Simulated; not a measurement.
# Ge8Pt4Y4, r2SCAN: a self-consistent calculation at fixed positions

Program: an electronic-structure code (development build), plane waves with its own PAW datasets. The cell is a known structure type with other elements put in, at an estimated volume. It was generated, and needn't be a real material.

## Input

Lengths are in Å, energies in eV and positions fractional. Keys for the starting density, mixing and convergence are left out.

```yaml
crystal:
  lattice:
    - [0.0, 8.724677, 0.0]
    - [4.303185, 0.0, 0.0]
    - [2.151592, 4.362339, -8.107072]
  atoms:
    - { symbol: Ge, position: [0.42482, 0.42482, 0.15036] }
    - { symbol: Ge, position: [0.57518, 0.57518, 0.84964] }
    - { symbol: Pt, position: [0.60165, 0.35253, 0.29494] }
    - { symbol: Pt, position: [0.10341, 0.35253, 0.29494] }
    - { symbol: Pt, position: [0.39835, 0.64747, 0.70506] }
    - { symbol: Pt, position: [0.89659, 0.64747, 0.70506] }
    - { symbol: "Y", position: [0.20244, 0.20244, 0.59512] }
    - { symbol: "Y", position: [0.79756, 0.79756, 0.40488] }
    - { symbol: Ge, position: [0.07463, 0.57463, 0.85074] }
    - { symbol: Ge, position: [0.92537, 0.42537, 0.14926] }
    - { symbol: "Y", position: [0.23683, 0.0, 0.0] }
    - { symbol: "Y", position: [0.76317, 0.0, 0.0] }
    - { symbol: Ge, position: [0.5486, 0.19925, 0.6015] }
    - { symbol: Ge, position: [0.8499, 0.19925, 0.6015] }
    - { symbol: Ge, position: [0.4514, 0.80075, 0.3985] }
    - { symbol: Ge, position: [0.1501, 0.80075, 0.3985] }
kpoints:
  mp_grid: { grid: [3, 4, 3], shift: [0.0, 0.5, 0.5] }
magnetization:
  spin_polarized: false
scf:
  occupations: { method: fermi_dirac, width: 0.1391 }
  lower_state_search: "off"
hamiltonian:
  pseudopotentials: { kind: paw }
  xc: r2scan
basis:
  ecutwfc: 500
```

## Result

- Free energy: -100024.3455 eV per cell, -6251.5216 eV per atom (its zero depends on the PAW datasets)
- Energy extrapolated to zero smearing: -100024.1837 eV per cell
- Valence electrons: 228
- k-points at the start of the run: 12
- Spin: not polarised

Electrons near each atom are the smooth valence density's integral over a sphere (radii in Å: Ge 1.40, Pt 1.40, Y 1.40). The spheres may overlap, only waves up to 11 Å⁻¹ are summed, and the values aren't ionic charges.

| Atom | Electrons |
|---|---|
| Ge 1 | 13.16 |
| Ge 2 | 13.16 |
| Pt 3 | 17.34 |
| Pt 4 | 17.34 |
| Pt 5 | 17.34 |
| Pt 6 | 17.34 |
| Y 7 | 8.92 |
| Y 8 | 8.92 |
| Ge 9 | 13.33 |
| Ge 10 | 13.33 |
| Y 11 | 8.74 |
| Y 12 | 8.74 |
| Ge 13 | 13.27 |
| Ge 14 | 13.27 |
| Ge 15 | 13.27 |
| Ge 16 | 13.27 |

Long-wave Fourier components of the smooth valence density, as its integral over the cell times exp(-iG·r), in electrons:

| h k l | d, Å | Re | Im |
|---|---|---|---|
| 0 0 1 | 8.107 | -26.6 | 0.00 |
| 1 0 0 | 7.683 | -2.48 | 0.00 |
| 1 0 1 | 7.683 | -2.48 | 0.00 |
| 1 0 2 | 4.595 | 12.1 | 0.00 |
| 1 0 -1 | 4.595 | 12.1 | 0.00 |
| 2 0 1 | 4.362 | -24.4 | 0.00 |
| 0 1 0 | 4.159 | -40.9 | 0.00 |
| 0 1 1 | 4.159 | -40.9 | 0.00 |
| 0 0 2 | 4.053 | -27.5 | 0.00 |
| 1 1 1 | 3.859 | -10.8 | 0.00 |
| 1 -1 0 | 3.859 | -10.8 | 0.00 |
| 2 0 0 | 3.841 | 27.5 | 0.00 |
| 2 0 2 | 3.841 | 27.5 | 0.00 |
| 1 1 2 | 3.485 | 10.4 | 0.00 |

This state isn't known to be the ground state.
